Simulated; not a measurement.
# Li2La2Ti2F8, PBE +U: a self-consistent calculation at fixed positions

Program: an electronic-structure code (development build), plane waves with its own PAW datasets. The cell is a known structure type with other elements put in, then strained and with its atoms displaced. It was generated, and needn't be a real material.

## Input

Lengths are in Å, energies in eV and positions fractional. Keys for the starting density, mixing and convergence are left out.

```yaml
crystal:
  lattice:
    - [4.016834, 0.05795, -0.039314]
    - [0.05795, 4.03793, -0.079867]
    - [-0.125942, -0.255853, 12.984734]
  atoms:
    - { symbol: Li, position: [0.996738, 0.980771, 0.989478] }
    - { symbol: Li, position: [0.493839, 0.518669, 0.017424] }
    - { symbol: La, position: [0.992529, 0.49926, 0.381405] }
    - { symbol: La, position: [0.546651, 0.997518, 0.609047] }
    - { symbol: Ti, position: [0.011113, 0.468001, 0.8055], spin: 1.0 }
    - { symbol: Ti, position: [0.487904, 0.988645, 0.219284], spin: -1.0 }
    - { symbol: F, position: [0.017455, 0.972609, 0.735215] }
    - { symbol: F, position: [0.491153, 0.524388, 0.759113] }
    - { symbol: F, position: [0.496763, 0.494154, 0.240699] }
    - { symbol: F, position: [0.027292, 0.041523, 0.250533] }
    - { symbol: F, position: [0.983046, 0.501928, 0.575301] }
    - { symbol: F, position: [0.521504, 0.060504, 0.410053] }
    - { symbol: F, position: [0.001195, 0.494461, 0.946669] }
    - { symbol: F, position: [0.528788, 0.985795, 0.063135] }
kpoints:
  mp_grid: { grid: [5, 5, 2], shift: [0.5, 0.0, 0.5] }
magnetization:
  spin_polarized: true
scf:
  occupations: { method: fermi_dirac }
hamiltonian:
  pseudopotentials: { kind: paw }
  xc: pbe
  hubbard:
    sites: [{ species: Ti, l: d, u_eff: 4.75 }]
    projectors: all-electron-ortho-atomic
basis:
  ecutwfc: 420
```

## Result

- Free energy: -24383.6595 eV per cell, -1741.6900 eV per atom (its zero depends on the PAW datasets)
- Energy extrapolated to zero smearing: -24383.5713 eV per cell
- Valence electrons: 108
- k-points at the start of the run: 25
- Spin: collinear
- Total spin moment of the cell: about 1.6 μB

Electrons near each atom are the smooth valence density's integral over a sphere (radii in Å: Li 1.40, La 1.40, Ti 1.40, F 0.96). The spheres may overlap, only waves up to 11 Å⁻¹ are summed, and the values aren't ionic charges. The spin moments are the program's own, from other spheres that don't overlap.

| Atom | Electrons | Spin moment, μB |
|---|---|---|
| Li 1 | 2.81 | 0.00 |
| Li 2 | 2.82 | 0.00 |
| La 3 | 8.23 | 0.21 |
| La 4 | 8.17 | 0.21 |
| Ti 5 | 11.24 | 1.20 |
| Ti 6 | 11.33 | -1.24 |
| F 7 | 6.74 | 0.03 |
| F 8 | 6.75 | 0.02 |
| F 9 | 6.78 | -0.02 |
| F 10 | 6.80 | -0.01 |
| F 11 | 6.68 | 0.05 |
| F 12 | 6.68 | 0.05 |
| F 13 | 6.79 | 0.02 |
| F 14 | 6.73 | -0.02 |

Long-wave Fourier components of the smooth valence density, as its integral over the cell times exp(-iG·r), in electrons:

| h k l | d, Å | Re | Im |
|---|---|---|---|
| 0 0 1 | 12.975 | -2.62 | -2.03 |
| 0 0 2 | 6.488 | -19.9 | 1.60 |
| 0 0 3 | 4.325 | 3.10 | 3.03 |
| 0 1 0 | 4.034 | -0.48 | -2.20 |
| 1 0 0 | 4.015 | 0.16 | 1.02 |
| 0 1 -1 | 3.896 | 0.42 | 20.3 |
| 1 0 -1 | 3.856 | 0.48 | -21.9 |
| 1 0 1 | 3.816 | -0.59 | 17.7 |
| 0 1 1 | 3.811 | -4.71 | -16.3 |
| 0 1 -2 | 3.488 | -6.04 | 17.0 |
| 1 0 -2 | 3.443 | 0.65 | -10.5 |
| 1 0 2 | 3.386 | 4.14 | 19.6 |
| 0 1 2 | 3.368 | 1.74 | -15.5 |
| 0 0 4 | 3.244 | 19.6 | -2.76 |

This state isn't known to be the ground state.
